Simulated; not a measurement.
# Ag4Nd2, r2SCAN: a self-consistent calculation at fixed positions

Program: an electronic-structure code (development build), plane waves with its own PAW datasets. The cell is a known structure type with other elements put in, at an estimated volume. It was generated, and needn't be a real material.

## Input

Lengths are in Å, energies in eV and positions fractional. Keys for the starting density, mixing and convergence are left out.

```yaml
crystal:
  lattice:
    - [0.0, 4.08303886, 4.08303886]
    - [4.08303886, 0.0, 4.08303886]
    - [4.08303886, 4.08303886, 0.0]
  atoms:
    - { symbol: Ag, position: [0.625, 0.625, 0.625], spin: 0.0 }
    - { symbol: Ag, position: [0.125, 0.625, 0.625], spin: 0.0 }
    - { symbol: Ag, position: [0.625, 0.625, 0.125], spin: 0.0 }
    - { symbol: Ag, position: [0.625, 0.125, 0.625], spin: 0.0 }
    - { symbol: Nd, position: [0.0, 0.0, 0.0], spin: 3.0 }
    - { symbol: Nd, position: [0.25, 0.25, 0.25], spin: 3.0 }
kpoints:
  mp_grid: { grid: [4, 4, 4], shift: [0.0, 0.0, 0.0] }
magnetization:
  spin_polarized: true
scf:
  occupations: { method: methfessel_paxton, width: 0.0107 }
hamiltonian:
  pseudopotentials: { kind: paw }
  xc: r2scan
basis:
  ecutwfc: 500
```

## Result

- Free energy: -45107.5652 eV per cell, -7517.9275 eV per atom (its zero depends on the PAW datasets)
- Energy extrapolated to zero smearing: -45107.5651 eV per cell
- Valence electrons: 104
- k-points at the start of the run: 36 (the crystal's symmetry wasn't imposed)
- Spin: collinear
- Total spin moment of the cell: about 8.3 μB

Electrons near each atom are the smooth valence density's integral over a sphere (radii in Å: Ag 1.40, Nd 1.40). The spheres may overlap, only waves up to 11 Å⁻¹ are summed, and the values aren't ionic charges. The spin moments are the program's own, from other spheres that don't overlap.

| Atom | Electrons | Spin moment, μB |
|---|---|---|
| Ag 1 | 18.13 | 0.04 |
| Ag 2 | 18.13 | 0.04 |
| Ag 3 | 18.13 | 0.04 |
| Ag 4 | 18.13 | 0.04 |
| Nd 5 | 11.58 | 3.69 |
| Nd 6 | 11.58 | 3.69 |

Long-wave Fourier components of the smooth valence density, as its integral over the cell times exp(-iG·r), in electrons:

| h k l | d, Å | Re | Im |
|---|---|---|---|
| 0 1 0 | 4.715 | -12.7 | 12.7 |
| 1 0 0 | 4.715 | -12.7 | 12.7 |
| 0 0 1 | 4.715 | -12.7 | 12.7 |
| 1 1 1 | 4.715 | -12.7 | -12.7 |
| 1 2 1 | 2.887 | 12.6 | 0.00 |
| 1 -1 0 | 2.887 | 12.6 | 0.00 |
| 2 1 1 | 2.887 | 12.6 | 0.00 |
| 0 1 -1 | 2.887 | 12.6 | 0.00 |
| 1 0 -1 | 2.887 | 12.6 | 0.00 |
| 1 1 2 | 2.887 | 12.6 | 0.00 |
| 0 2 1 | 2.462 | 20.1 | 20.1 |
| 1 2 0 | 2.462 | 20.1 | 20.1 |
| 1 -1 1 | 2.462 | 20.1 | -20.1 |
| 1 -1 -1 | 2.462 | 20.1 | 20.1 |

This state isn't known to be the ground state. An open f shell has many self-consistent states, and a run often ends in a higher one.
